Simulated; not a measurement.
# KIn3Ga2S8Se, PBE: a self-consistent calculation at fixed positions

Program: an electronic-structure code (development build), plane waves with its own PAW datasets. The cell is a crystal's, with a point defect. It was generated, and needn't be a real material.

## Input

Lengths are in Å, energies in eV and positions fractional. Keys for the starting density, mixing and convergence are left out.

```yaml
crystal:
  lattice:
    - [4.008219, 6.96758, -0.136334]
    - [-4.035137, 6.983121, -0.012949]
    - [-0.099362, -0.069408, 6.494645]
  atoms:
    - { symbol: K, position: [0.000876, 0.017022, 0.499376] }
    - { symbol: In, position: [0.467355, 0.55778, 0.987257] }
    - { symbol: In, position: [0.987596, 0.513495, 0.044076] }
    - { symbol: In, position: [0.514042, 0.992684, 0.985556] }
    - { symbol: Ga, position: [0.663994, 0.680638, 0.603] }
    - { symbol: Ga, position: [0.358549, 0.333435, 0.407893] }
    - { symbol: S, position: [0.659072, 0.683649, 0.192887] }
    - { symbol: S, position: [0.331852, 0.333999, 0.756835] }
    - { symbol: S, position: [0.82019, 0.366538, 0.749344] }
    - { symbol: S, position: [0.855117, 0.810887, 0.756628] }
    - { symbol: S, position: [0.352612, 0.808502, 0.781038] }
    - { symbol: S, position: [0.199946, 0.600408, 0.257622] }
    - { symbol: S, position: [0.612531, 0.206829, 0.239991] }
    - { symbol: S, position: [0.174477, 0.200932, 0.265319] }
    - { symbol: Se, position: [0.562545, 0.998747, 0.493936] }
kpoints:
  mp_grid: { grid: [3, 3, 3], shift: [0.0, 0.0, 0.0] }
magnetization:
  spin_polarized: false
scf:
  occupations: { method: fermi_dirac }
hamiltonian:
  pseudopotentials: { kind: paw }
  xc: pbe
total_charge: -2
basis:
  ecutwfc: 420
```

## Result

- Free energy: -38573.6097 eV per cell, -2571.5740 eV per atom (its zero depends on the PAW datasets)
- Energy extrapolated to zero smearing: -38573.5543 eV per cell
- Valence electrons: 140
- k-points at the start of the run: 14
- Spin: not polarised

Electrons near each atom are the smooth valence density's integral over a sphere (radii in Å: K 1.40, In 1.40, Ga 1.40, S 1.32, Se 1.40). The spheres may overlap, only waves up to 11 Å⁻¹ are summed, and the values aren't ionic charges.

| Atom | Electrons |
|---|---|
| K 1 | 7.91 |
| In 2 | 11.62 |
| In 3 | 11.48 |
| In 4 | 11.39 |
| Ga 5 | 12.14 |
| Ga 6 | 12.90 |
| S 7 | 5.44 |
| S 8 | 5.33 |
| S 9 | 5.29 |
| S 10 | 5.32 |
| S 11 | 5.55 |
| S 12 | 5.57 |
| S 13 | 5.51 |
| S 14 | 5.36 |
| Se 15 | 15.30 |

Long-wave Fourier components of the smooth valence density, as its integral over the cell times exp(-iG·r), in electrons:

| h k l | d, Å | Re | Im |
|---|---|---|---|
| 0 1 0 | 6.979 | -4.79 | 4.37 |
| 1 1 0 | 6.974 | -31.7 | 6.15 |
| 1 0 0 | 6.953 | -33.6 | 4.44 |
| 0 0 1 | 6.491 | -5.48 | -0.73 |
| 1 0 -1 | 4.835 | 15.7 | -3.01 |
| 1 1 -1 | 4.803 | -9.25 | -11.3 |
| 0 1 1 | 4.791 | -35.8 | 11.0 |
| 0 1 -1 | 4.716 | -7.08 | 4.44 |
| 1 1 1 | 4.702 | 16.8 | -4.78 |
| 1 0 1 | 4.659 | -7.75 | -6.13 |
| 1 2 0 | 4.032 | 7.62 | 3.45 |
| 1 -1 0 | 4.020 | 5.75 | 10.1 |
| 2 1 0 | 4.017 | 26.6 | -15.4 |
| 0 2 0 | 3.490 | 15.7 | -4.71 |

This state isn't known to be the ground state.
